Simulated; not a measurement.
# Au2Tl2Cl8, BLYP: a self-consistent calculation at fixed positions

Program: an electronic-structure code (development build), plane waves with its own PAW datasets. The cell is disordered. It was generated, and needn't be a real material.

## Input

Lengths are in Å, energies in eV and positions fractional. Keys for the starting density, mixing and convergence are left out.

```yaml
crystal:
  lattice:
    - [6.768807, 0.493, -0.290836]
    - [1.098967, 6.57535, 0.002495]
    - [0.137272, -0.882086, 8.398086]
  atoms:
    - { symbol: Au, position: [0.980863, 0.740417, 0.30501] }
    - { symbol: Au, position: [0.733636, 0.829815, 0.947836] }
    - { symbol: Tl, position: [0.58082, 0.196636, 0.282266] }
    - { symbol: Tl, position: [0.820697, 0.478271, 0.600882] }
    - { symbol: Cl, position: [0.124332, 0.286749, 0.120603] }
    - { symbol: Cl, position: [0.208542, 0.490457, 0.842307] }
    - { symbol: Cl, position: [0.268813, 0.153542, 0.577608] }
    - { symbol: Cl, position: [0.179746, 0.942589, 0.86603] }
    - { symbol: Cl, position: [0.336778, 0.695307, 0.568074] }
    - { symbol: Cl, position: [0.420619, 0.69077, 0.16234] }
    - { symbol: Cl, position: [0.779933, 0.003746, 0.618228] }
    - { symbol: Cl, position: [0.723255, 0.344998, 0.952414] }
kpoints:
  mp_grid: { grid: [3, 3, 2], shift: [0.0, 0.0, 0.5] }
magnetization:
  spin_polarized: false
scf:
  occupations: { method: cold, width: 0.2392 }
  lower_state_search: "off"
hamiltonian:
  pseudopotentials: { kind: paw }
  xc: blyp
basis:
  ecutwfc: 420
```

## Result

- Free energy: -57971.1424 eV per cell, -4830.9285 eV per atom (its zero depends on the PAW datasets)
- Energy extrapolated to zero smearing: -57971.1474 eV per cell
- Valence electrons: 120
- k-points at the start of the run: 9
- Spin: not polarised

Electrons near each atom are the smooth valence density's integral over a sphere (radii in Å: Au 1.40, Tl 1.40, Cl 1.28). The spheres may overlap, only waves up to 11 Å⁻¹ are summed, and the values aren't ionic charges.

| Atom | Electrons |
|---|---|
| Au 1 | 17.43 |
| Au 2 | 17.41 |
| Tl 3 | 11.07 |
| Tl 4 | 11.09 |
| Cl 5 | 5.96 |
| Cl 6 | 5.90 |
| Cl 7 | 5.96 |
| Cl 8 | 5.89 |
| Cl 9 | 5.95 |
| Cl 10 | 5.98 |
| Cl 11 | 6.04 |
| Cl 12 | 6.00 |

Long-wave Fourier components of the smooth valence density, as its integral over the cell times exp(-iG·r), in electrons:

| h k l | d, Å | Re | Im |
|---|---|---|---|
| 0 0 1 | 8.403 | 4.66 | -3.26 |
| 1 0 0 | 6.601 | 9.53 | 16.4 |
| 0 1 0 | 6.449 | 0.00 | 16.9 |
| 0 1 -1 | 5.367 | 2.19 | 6.14 |
| 1 1 0 | 5.270 | -10.3 | 16.5 |
| 1 0 -1 | 5.218 | -2.96 | 6.69 |
| 1 0 1 | 5.164 | -5.90 | 5.05 |
| 0 1 1 | 4.897 | 7.94 | 5.25 |
| 1 1 -1 | 4.648 | -25.9 | 1.78 |
| 1 1 1 | 4.301 | 12.1 | -2.28 |
| 0 0 2 | 4.201 | 0.79 | 3.11 |
| 1 -1 0 | 4.153 | 0.44 | -8.81 |
| 1 -1 1 | 3.806 | -0.30 | 21.2 |
| 0 1 -2 | 3.683 | 15.3 | -6.69 |

This state isn't known to be the ground state.
